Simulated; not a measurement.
# BaMg4Ge3, a composed functional: a self-consistent calculation at fixed positions

Program: an electronic-structure code (development build), plane waves with its own PAW datasets. The cell matches entry 4322260 of the Crystallography Open Database, at 1.014 times its volume per atom.

## Input

Lengths are in Å, energies in eV and positions fractional. Keys for the starting density, mixing and convergence are left out.

```yaml
crystal:
  lattice:
    - [4.65472, 0.0, 0.0]
    - [0.0, 4.65472, 0.0]
    - [0.0, 0.0, 8.786053]
  atoms:
    - { symbol: Ba, position: [0.0, 0.0, 0.0] }
    - { symbol: Mg, position: [0.0, 0.5, 0.31879] }
    - { symbol: Mg, position: [0.5, 0.0, 0.31879] }
    - { symbol: Mg, position: [0.0, 0.5, 0.68121] }
    - { symbol: Mg, position: [0.5, 0.0, 0.68121] }
    - { symbol: Ge, position: [0.0, 0.0, 0.5] }
    - { symbol: Ge, position: [0.5, 0.5, 0.14723] }
    - { symbol: Ge, position: [0.5, 0.5, 0.85277] }
kpoints:
  mp_grid: { grid: [4, 4, 2], shift: [0.5, 0.5, 0.0] }
magnetization:
  spin_polarized: false
scf:
  occupations: { method: fermi_dirac }
  lower_state_search: "off"
hamiltonian:
  pseudopotentials: { kind: paw }
  xc:
    exchange: { pbe: { weight: 1.0, kappa: 1.234, mu: 0.2675 } }
    correlation: { pbe: { weight: 1.0, beta: 0.0722 } }
basis:
  ecutwfc: 420
```

## Result

- Free energy: -26700.6495 eV per cell, -3337.5812 eV per atom (its zero depends on the PAW datasets)
- Energy extrapolated to zero smearing: -26700.6394 eV per cell
- Valence electrons: 92
- k-points at the start of the run: 6
- Spin: not polarised

Electrons near each atom are the smooth valence density's integral over a sphere (radii in Å: Ba 1.40, Mg 1.40, Ge 1.40). The spheres may overlap, only waves up to 11 Å⁻¹ are summed, and the values aren't ionic charges.

| Atom | Electrons |
|---|---|
| Ba 1 | 7.40 |
| Mg 2 | 8.93 |
| Mg 3 | 8.93 |
| Mg 4 | 8.93 |
| Mg 5 | 8.93 |
| Ge 6 | 13.01 |
| Ge 7 | 13.00 |
| Ge 8 | 13.00 |

Long-wave Fourier components of the smooth valence density, as the integral over the cell of the density times exp(-iG·r), in electrons:

| h k l | d, Å | Re | Im |
|---|---|---|---|
| 0 0 1 | 8.786 | -4.47 | 0.00 |
| 0 1 0 | 4.655 | -5.74 | 0.00 |
| 1 0 0 | 4.655 | -5.74 | 0.00 |
| 0 0 2 | 4.393 | -10.4 | 0.00 |
| 0 1 1 | 4.113 | -19.6 | 0.00 |
| 0 1 -1 | 4.113 | -19.6 | 0.00 |
| 1 0 1 | 4.113 | -19.6 | 0.00 |
| 1 0 -1 | 4.113 | -19.6 | 0.00 |
| 1 1 0 | 3.291 | 5.12 | 0.00 |
| 1 -1 0 | 3.291 | 5.12 | 0.00 |
| 0 1 2 | 3.195 | 19.6 | 0.00 |
| 0 1 -2 | 3.195 | 19.6 | 0.00 |
| 1 0 2 | 3.195 | 19.6 | 0.00 |
| 1 0 -2 | 3.195 | 19.6 | 0.00 |

This state isn't known to be the ground state.
